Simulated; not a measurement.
# Au2Lu2, PBE: a self-consistent calculation at fixed positions

Program: an electronic-structure code (development build), plane waves with its own PAW datasets. The cell is strained, with displaced atoms. It was generated, and needn't be a real material.

## Input

Lengths are in Å, energies in eV and positions fractional. Keys for the starting density, mixing and convergence are left out.

```yaml
crystal:
  lattice:
    - [3.431721, -0.01957, -3.415924]
    - [-0.00899, 3.461202, 0.01058]
    - [3.456653, 0.00159, 3.440857]
  atoms:
    - { symbol: Au, position: [0.985541, 0.925212, 0.995072] }
    - { symbol: Au, position: [0.510823, 0.033228, 0.512727] }
    - { symbol: Lu, position: [0.006188, 0.562035, 0.538237] }
    - { symbol: Lu, position: [0.523944, 0.520833, 0.028083] }
kpoints:
  mp_grid: { grid: [4, 5, 4], shift: [0.0, 0.5, 0.0] }
magnetization:
  spin_polarized: false
scf:
  occupations: { method: fermi_dirac }
  lower_state_search: "off"
hamiltonian:
  pseudopotentials: { kind: paw }
  xc: pbe
basis:
  ecutwfc: 420
```

## Result

- Free energy: -55766.2028 eV per cell, -13941.5507 eV per atom (its zero depends on the PAW datasets)
- Energy extrapolated to zero smearing: -55766.1641 eV per cell
- Valence electrons: 88
- k-points at the start of the run: 42
- Spin: not polarised

Electrons near each atom are the smooth valence density's integral over a sphere (radii in Å: Au 1.40, Lu 1.40). The spheres may overlap, only waves up to 11 Å⁻¹ are summed, and the values aren't ionic charges.

| Atom | Electrons |
|---|---|
| Au 1 | 18.09 |
| Au 2 | 17.99 |
| Lu 3 | 23.04 |
| Lu 4 | 23.00 |

Long-wave Fourier components of the smooth valence density, as its integral over the cell times exp(-iG·r), in electrons:

| h k l | d, Å | Re | Im |
|---|---|---|---|
| 0 0 1 | 4.877 | 0.31 | 3.06 |
| 1 0 0 | 4.842 | 0.20 | 4.84 |
| 0 1 0 | 3.461 | -11.0 | 12.8 |
| 1 0 1 | 3.444 | -9.36 | 10.8 |
| 1 0 -1 | 3.428 | -10.5 | -3.25 |
| 1 -1 0 | 2.826 | 0.30 | -11.7 |
| 0 1 1 | 2.824 | -3.35 | 3.76 |
| 0 1 -1 | 2.822 | -1.14 | 2.94 |
| 1 1 0 | 2.805 | -0.47 | 11.2 |
| 1 -1 1 | 2.448 | 47.8 | -3.90 |
| 1 -1 -1 | 2.443 | 44.9 | 8.96 |
| 0 0 2 | 2.439 | 45.8 | -13.0 |
| 1 1 1 | 2.435 | 41.6 | -13.9 |
| 1 1 -1 | 2.428 | 46.6 | -1.45 |

This state isn't known to be the ground state.
